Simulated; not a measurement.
# HfGe6Ag6, r2SCAN: a self-consistent calculation at fixed positions

Program: an electronic-structure code (development build), plane waves with its own PAW datasets. The cell is a known structure type with other elements put in, then strained and with its atoms displaced. It was generated, and needn't be a real material.

## Input

Lengths are in Å, energies in eV and positions fractional. Keys for the starting density, mixing and convergence are left out.

```yaml
crystal:
  lattice:
    - [2.777945, 4.592209, 0.049137]
    - [-2.608676, 4.494482, -0.080929]
    - [0.208428, -0.029414, 8.324124]
  atoms:
    - { symbol: Hf, position: [0.99754, 0.994223, 0.99818] }
    - { symbol: Ge, position: [0.334905, 0.328772, 0.502082] }
    - { symbol: Ge, position: [0.67494, 0.661675, 0.500895] }
    - { symbol: Ge, position: [0.33265, 0.329852, 0.005735] }
    - { symbol: Ge, position: [0.666121, 0.667908, 0.002252] }
    - { symbol: Ge, position: [0.997387, 0.001049, 0.348651] }
    - { symbol: Ge, position: [0.998192, 0.002542, 0.66408] }
    - { symbol: Ag, position: [0.50695, 0.504426, 0.256322] }
    - { symbol: Ag, position: [0.497943, 0.997446, 0.248828] }
    - { symbol: Ag, position: [0.996051, 0.494621, 0.245089] }
    - { symbol: Ag, position: [0.005712, 0.495066, 0.755868] }
    - { symbol: Ag, position: [0.49613, 0.008523, 0.752984] }
    - { symbol: Ag, position: [0.51087, 0.503418, 0.749545] }
kpoints:
  mp_grid: { grid: [4, 4, 2], shift: [0.0, 0.5, 0.0] }
magnetization:
  spin_polarized: false
scf:
  occupations: { method: fermi_dirac, width: 0.0334 }
  lower_state_search: "off"
hamiltonian:
  pseudopotentials: { kind: paw }
  xc: r2scan
basis:
  ecutwfc: 500
```

## Result

- Free energy: -87168.1026 eV per cell, -6705.2387 eV per atom (its zero depends on the PAW datasets)
- Energy extrapolated to zero smearing: -87168.0934 eV per cell
- Valence electrons: 224
- k-points at the start of the run: 16
- Spin: not polarised

Electrons near each atom are the smooth valence density's integral over a sphere (radii in Å: Hf 1.40, Ge 1.40, Ag 1.40). The spheres may overlap, only waves up to 11 Å⁻¹ are summed, and the values aren't ionic charges.

| Atom | Electrons |
|---|---|
| Hf 1 | 23.86 |
| Ge 2 | 13.10 |
| Ge 3 | 13.13 |
| Ge 4 | 13.28 |
| Ge 5 | 13.30 |
| Ge 6 | 12.97 |
| Ge 7 | 13.02 |
| Ag 8 | 18.56 |
| Ag 9 | 18.57 |
| Ag 10 | 18.52 |
| Ag 11 | 18.51 |
| Ag 12 | 18.57 |
| Ag 13 | 18.55 |

Long-wave Fourier components of the smooth valence density, as its integral over the cell times exp(-iG·r), in electrons:

| h k l | d, Å | Re | Im |
|---|---|---|---|
| 0 0 1 | 8.316 | 10.9 | 0.46 |
| 1 0 0 | 4.705 | -9.64 | 1.97 |
| 0 1 0 | 4.555 | -9.79 | -0.74 |
| 1 1 0 | 4.541 | -10.8 | -2.32 |
| 1 0 1 | 4.165 | 9.75 | 0.66 |
| 0 0 2 | 4.158 | -34.0 | 1.28 |
| 0 1 -1 | 4.075 | 7.43 | 0.21 |
| 1 0 -1 | 4.029 | 8.38 | -1.19 |
| 1 1 -1 | 4.000 | 7.40 | 0.02 |
| 1 1 1 | 3.972 | 4.81 | 1.79 |
| 0 1 1 | 3.920 | 9.34 | 1.92 |
| 1 0 2 | 3.178 | 16.1 | 0.25 |
| 0 1 -2 | 3.144 | 16.9 | 0.20 |
| 1 1 -2 | 3.080 | 14.9 | 1.32 |

This state isn't known to be the ground state.
